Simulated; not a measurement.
# BaNi2P2F8, PBE: a self-consistent calculation at fixed positions

Program: an electronic-structure code (development build), plane waves with its own PAW datasets. The cell is a known structure type with other elements put in, then strained and with its atoms displaced. It was generated, and needn't be a real material.

## Input

Lengths are in Å, energies in eV and positions fractional. Keys for the starting density, mixing and convergence are left out.

```yaml
crystal:
  lattice:
    - [2.499548, 4.334082, -0.005731]
    - [-2.50748, 4.338661, -0.013476]
    - [-2.492332, 1.42984, 8.1132]
  atoms:
    - { symbol: Ba, position: [0.509282, 0.017501, 0.500537] }
    - { symbol: Ni, position: [0.312166, 0.323835, 0.006861] }
    - { symbol: Ni, position: [0.701602, 0.663535, 0.998161] }
    - { symbol: P, position: [0.112419, 0.840666, 0.239389] }
    - { symbol: P, position: [0.921398, 0.170445, 0.752824] }
    - { symbol: F, position: [0.142871, 0.739423, 0.412789] }
    - { symbol: F, position: [0.85049, 0.289748, 0.588126] }
    - { symbol: F, position: [0.062657, 0.192855, 0.157011] }
    - { symbol: F, position: [0.760977, 0.879706, 0.145002] }
    - { symbol: F, position: [0.363956, 0.581637, 0.146611] }
    - { symbol: F, position: [0.915348, 0.822619, 0.843677] }
    - { symbol: F, position: [0.25424, 0.069698, 0.834909] }
    - { symbol: F, position: [0.662524, 0.405749, 0.846521] }
kpoints:
  mp_grid: { grid: [4, 5, 3], shift: [0.0, 0.5, 0.0] }
magnetization:
  spin_polarized: false
scf:
  occupations: { method: fermi_dirac }
  lower_state_search: "off"
hamiltonian:
  pseudopotentials: { kind: paw }
  xc: pbe
basis:
  ecutwfc: 420
```

## Result

- Free energy: -25590.2611 eV per cell, -1968.4816 eV per atom (its zero depends on the PAW datasets)
- Energy extrapolated to zero smearing: -25590.1361 eV per cell
- Valence electrons: 112
- k-points at the start of the run: 31
- Spin: not polarised

Electrons near each atom are the smooth valence density's integral over a sphere (radii in Å: Ba 1.40, Ni 1.38, P 1.39, F 0.96). The spheres may overlap, only waves up to 11 Å⁻¹ are summed, and the values aren't ionic charges.

| Atom | Electrons |
|---|---|
| Ba 1 | 7.42 |
| Ni 2 | 17.51 |
| Ni 3 | 17.74 |
| P 4 | 9.06 |
| P 5 | 10.25 |
| F 6 | 6.98 |
| F 7 | 7.05 |
| F 8 | 6.87 |
| F 9 | 6.74 |
| F 10 | 6.79 |
| F 11 | 6.80 |
| F 12 | 6.84 |
| F 13 | 6.79 |

Long-wave Fourier components of the smooth valence density, as its integral over the cell times exp(-iG·r), in electrons:

| h k l | d, Å | Re | Im |
|---|---|---|---|
| 0 0 1 | 8.120 | 38.0 | 0.12 |
| 1 1 0 | 4.272 | -8.67 | -1.40 |
| 0 1 1 | 4.269 | -4.94 | 2.16 |
| 1 0 0 | 4.266 | -0.30 | 1.79 |
| 0 1 0 | 4.094 | -4.47 | 0.07 |
| 1 0 -1 | 4.082 | 1.77 | 0.93 |
| 1 1 1 | 4.080 | -10.2 | -0.20 |
| 0 0 2 | 4.060 | 22.9 | -2.05 |
| 1 1 -1 | 3.540 | -27.8 | -0.39 |
| 1 0 1 | 3.531 | -19.6 | 1.47 |
| 0 1 2 | 3.526 | -24.1 | 2.28 |
| 0 1 -1 | 3.248 | -23.7 | -0.43 |
| 1 0 -2 | 3.237 | -18.8 | 1.17 |
| 1 1 2 | 3.232 | -26.8 | 4.30 |

This state isn't known to be the ground state.
